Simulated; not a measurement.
# As2EuMn2, PBE: a self-consistent calculation at fixed positions

Program: an electronic-structure code (development build), plane waves with its own PAW datasets. The cell is strained, with displaced atoms. It was generated, and needn't be a real material.

## Input

Lengths are in Å, energies in eV and positions fractional. Keys for the starting density, mixing and convergence are left out.

```yaml
crystal:
  lattice:
    - [2.172969, 3.747366, 0.00824]
    - [-2.127262, 3.720977, 0.003894]
    - [0.007324, 0.011807, 7.216161]
  atoms:
    - { symbol: As, position: [0.354776, 0.318114, 0.250651] }
    - { symbol: As, position: [0.61641, 0.685117, 0.744584] }
    - { symbol: Eu, position: [0.016394, 0.003528, 0.019009] }
    - { symbol: Mn, position: [0.384405, 0.331254, 0.608508] }
    - { symbol: Mn, position: [0.673025, 0.63651, 0.392316] }
kpoints:
  mp_grid: { grid: [5, 5, 3], shift: [0.0, 0.0, 0.5] }
magnetization:
  spin_polarized: false
scf:
  occupations: { method: fermi_dirac }
  lower_state_search: "off"
hamiltonian:
  pseudopotentials: { kind: paw }
  xc: pbe
basis:
  ecutwfc: 420
```

## Result

- Free energy: -26269.7351 eV per cell, -5253.9470 eV per atom (its zero depends on the PAW datasets)
- Energy extrapolated to zero smearing: -26269.1537 eV per cell
- Valence electrons: 77
- k-points at the start of the run: 38
- Spin: not polarised

Electrons near each atom are the smooth valence density's integral over a sphere (radii in Å: As 1.40, Eu 1.40, Mn 1.40). The spheres may overlap, only waves up to 11 Å⁻¹ are summed, and the values aren't ionic charges.

| Atom | Electrons |
|---|---|
| As 1 | 14.12 |
| As 2 | 14.11 |
| Eu 3 | 14.69 |
| Mn 4 | 14.21 |
| Mn 5 | 14.17 |

Long-wave Fourier components of the smooth valence density, as its integral over the cell times exp(-iG·r), in electrons:

| h k l | d, Å | Re | Im |
|---|---|---|---|
| 0 0 1 | 7.216 | -7.34 | -1.75 |
| 1 0 0 | 3.746 | -18.3 | 0.00 |
| 1 1 0 | 3.734 | -4.35 | -1.62 |
| 0 1 0 | 3.707 | -11.2 | -1.51 |
| 0 0 2 | 3.608 | -6.75 | -3.36 |
| 1 0 1 | 3.329 | 15.9 | -7.87 |
| 1 1 1 | 3.321 | 21.6 | 0.04 |
| 1 0 -1 | 3.320 | 26.0 | 1.42 |
| 1 1 -1 | 3.312 | 9.00 | -2.74 |
| 0 1 -1 | 3.297 | 28.5 | 0.36 |
| 0 1 1 | 3.297 | 11.9 | 0.50 |
| 1 0 2 | 2.603 | 4.06 | 1.87 |
| 1 1 2 | 2.599 | 30.6 | -3.65 |
| 1 0 -2 | 2.594 | 31.8 | -0.26 |

This state isn't known to be the ground state.
